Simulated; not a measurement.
# N4C4Na4S4, r2SCAN: a self-consistent calculation at fixed positions

Program: an electronic-structure code (development build), plane waves with its own PAW datasets. The cell is a known structure type with other elements put in, at an estimated volume, with no exact symmetry. It was generated, and needn't be a real material. It carries a charge of +2 e.

## Input

Lengths are in Å, energies in eV and positions fractional. Keys for the starting density, mixing and convergence are left out.

```yaml
crystal:
  lattice:
    - [3.91413622, 0.00503485, 0.00489872]
    - [0.00698838, 5.41590106, -0.01963065]
    - [0.01611908, -0.04652989, 12.76701925]
  atoms:
    - { symbol: "N", position: [0.256744, 0.706334, 0.060075] }
    - { symbol: "N", position: [0.264094, 0.775495, 0.556461] }
    - { symbol: "N", position: [0.75372, 0.307249, 0.934199] }
    - { symbol: "N", position: [0.761158, 0.199582, 0.437333] }
    - { symbol: C, position: [0.245104, 0.87945, 0.110852] }
    - { symbol: C, position: [0.267587, 0.614927, 0.614153] }
    - { symbol: C, position: [0.734001, 0.098672, 0.877447] }
    - { symbol: C, position: [0.749715, 0.390872, 0.382669] }
    - { symbol: Na, position: [0.251855, 0.934867, 0.392812] }
    - { symbol: Na, position: [0.22111, 0.553756, 0.902962] }
    - { symbol: Na, position: [0.753071, 0.045382, 0.605842] }
    - { symbol: Na, position: [0.745147, 0.452777, 0.107812] }
    - { symbol: S, position: [0.235032, 0.116726, 0.188059] }
    - { symbol: S, position: [0.261774, 0.36562, 0.691156] }
    - { symbol: S, position: [0.75356, 0.873392, 0.819984] }
    - { symbol: S, position: [0.753974, 0.608475, 0.320978] }
kpoints:
  mp_grid: { grid: [5, 4, 2], shift: [0.0, 0.5, 0.5] }
magnetization:
  spin_polarized: false
scf:
  occupations: { method: fermi_dirac }
  lower_state_search: "off"
hamiltonian:
  pseudopotentials: { kind: paw }
  xc: r2scan
total_charge: 2
basis:
  ecutwfc: 500
```

## Result

- Free energy: -12131.2148 eV per cell, -758.2009 eV per atom (its zero depends on the PAW datasets)
- Energy extrapolated to zero smearing: -12131.0462 eV per cell
- Valence electrons: 94
- k-points at the start of the run: 20
- Spin: not polarised

Electrons near each atom are the smooth valence density's integral over a sphere (radii in Å: N 1.02, C 1.06, Na 1.40, S 1.32). The spheres may overlap, only waves up to 11 Å⁻¹ are summed, and the values aren't ionic charges.

| Atom | Electrons |
|---|---|
| N 1 | 5.41 |
| N 2 | 5.37 |
| N 3 | 4.92 |
| N 4 | 5.09 |
| C 5 | 4.98 |
| C 6 | 4.86 |
| C 7 | 4.67 |
| C 8 | 4.93 |
| Na 9 | 8.35 |
| Na 10 | 8.43 |
| Na 11 | 8.30 |
| Na 12 | 8.30 |
| S 13 | 5.58 |
| S 14 | 5.45 |
| S 15 | 6.01 |
| S 16 | 6.02 |

Long-wave Fourier components of the smooth valence density, as the integral over the cell of the density times exp(-iG·r), in electrons:

| h k l | d, Å | Re | Im |
|---|---|---|---|
| 0 0 1 | 12.767 | 0.22 | -0.35 |
| 0 0 2 | 6.383 | 9.85 | 1.13 |
| 0 1 0 | 5.416 | -0.82 | 1.50 |
| 0 1 -1 | 4.999 | -16.0 | -0.53 |
| 0 1 1 | 4.973 | -15.1 | 0.66 |
| 0 0 3 | 4.256 | 0.45 | 0.01 |
| 0 1 -2 | 4.145 | -2.19 | 2.35 |
| 0 1 2 | 4.115 | -0.12 | 2.17 |
| 1 0 0 | 3.914 | 0.74 | 0.12 |
| 1 0 1 | 3.745 | 0.63 | -0.57 |
| 1 0 -1 | 3.740 | 1.69 | -0.42 |
| 0 1 -3 | 3.358 | -4.20 | 0.56 |
| 1 0 2 | 3.341 | -1.81 | 0.61 |
| 0 1 3 | 3.334 | -3.98 | 0.18 |

This state isn't known to be the ground state.
